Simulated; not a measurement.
# Cs2Ho2Cd2Te6, PBE: a self-consistent calculation at fixed positions

Program: an electronic-structure code (development build), plane waves with its own PAW datasets. The cell is a slab in vacuum. It was generated, and needn't be a real material.

## Input

Lengths are in Å, energies in eV and positions fractional. Keys for the starting density, mixing and convergence are left out.

```yaml
crystal:
  lattice:
    - [8.645689, 0.0, 0.0]
    - [0.13584, 12.156662, 0.0]
    - [0.0, 0.0, 13.077725]
  atoms:
    - { symbol: Cs, position: [0.641001, 0.723628, 0.311134] }
    - { symbol: Cs, position: [0.536034, 0.238444, 0.141286] }
    - { symbol: Ho, position: [0.028759, 0.512247, 0.075588] }
    - { symbol: Ho, position: [0.029374, 0.97918, 0.065695] }
    - { symbol: Cd, position: [0.012976, 0.229872, 0.247195] }
    - { symbol: Cd, position: [0.148044, 0.771635, 0.164304] }
    - { symbol: Te, position: [0.863002, 0.439782, 0.259635] }
    - { symbol: Te, position: [0.279486, 0.962715, 0.193014] }
    - { symbol: Te, position: [0.290709, 0.521408, 0.197158] }
    - { symbol: Te, position: [0.836178, 0.048306, 0.270091] }
    - { symbol: Te, position: [0.160918, 0.242845, 0.055723] }
    - { symbol: Te, position: [0.919349, 0.772568, 0.08795] }
kpoints:
  mp_grid: { grid: [2, 2, 1], shift: [0.0, 0.0, 0.0] }
magnetization:
  spin_polarized: false
scf:
  occupations: { method: fermi_dirac }
  lower_state_search: "off"
hamiltonian:
  pseudopotentials: { kind: paw }
  xc: pbe
basis:
  ecutwfc: 420
```

## Result

- Free energy: -92368.8222 eV per cell, -7697.4018 eV per atom (its zero depends on the PAW datasets)
- Energy extrapolated to zero smearing: -92368.0363 eV per cell
- Valence electrons: 196
- k-points at the start of the run: 4
- Spin: not polarised

Electrons near each atom are the smooth valence density's integral over a sphere (radii in Å: Cs 1.40, Ho 1.40, Cd 1.40, Te 1.40). The spheres may overlap, only waves up to 11 Å⁻¹ are summed, and the values aren't ionic charges.

| Atom | Electrons |
|---|---|
| Cs 1 | 6.67 |
| Cs 2 | 6.69 |
| Ho 3 | 18.93 |
| Ho 4 | 19.04 |
| Cd 5 | 18.69 |
| Cd 6 | 19.12 |
| Te 7 | 14.11 |
| Te 8 | 14.21 |
| Te 9 | 14.09 |
| Te 10 | 14.09 |
| Te 11 | 14.11 |
| Te 12 | 14.55 |

Long-wave Fourier components of the smooth valence density, as its integral over the cell times exp(-iG·r), in electrons:

| h k l | d, Å | Re | Im |
|---|---|---|---|
| 0 0 1 | 13.078 | 84.5 | -142 |
| 0 1 0 | 12.157 | 7.21 | -0.94 |
| 0 1 1 | 8.904 | 2.29 | 2.78 |
| 0 1 -1 | 8.904 | 6.39 | 10.7 |
| 1 0 0 | 8.645 | 88.2 | -26.7 |
| 1 0 1 | 7.212 | 36.5 | -86.9 |
| 1 0 -1 | 7.212 | 65.6 | 22.2 |
| 1 1 0 | 7.083 | 9.27 | -3.86 |
| 1 -1 0 | 7.008 | 1.62 | 2.14 |
| 0 0 2 | 6.539 | -42.1 | -82.3 |
| 1 1 1 | 6.228 | -11.9 | 0.49 |
| 1 1 -1 | 6.228 | 5.95 | 31.2 |
| 1 -1 1 | 6.177 | 15.8 | -9.84 |
| 1 -1 -1 | 6.177 | -0.50 | -28.2 |

This state isn't known to be the ground state.
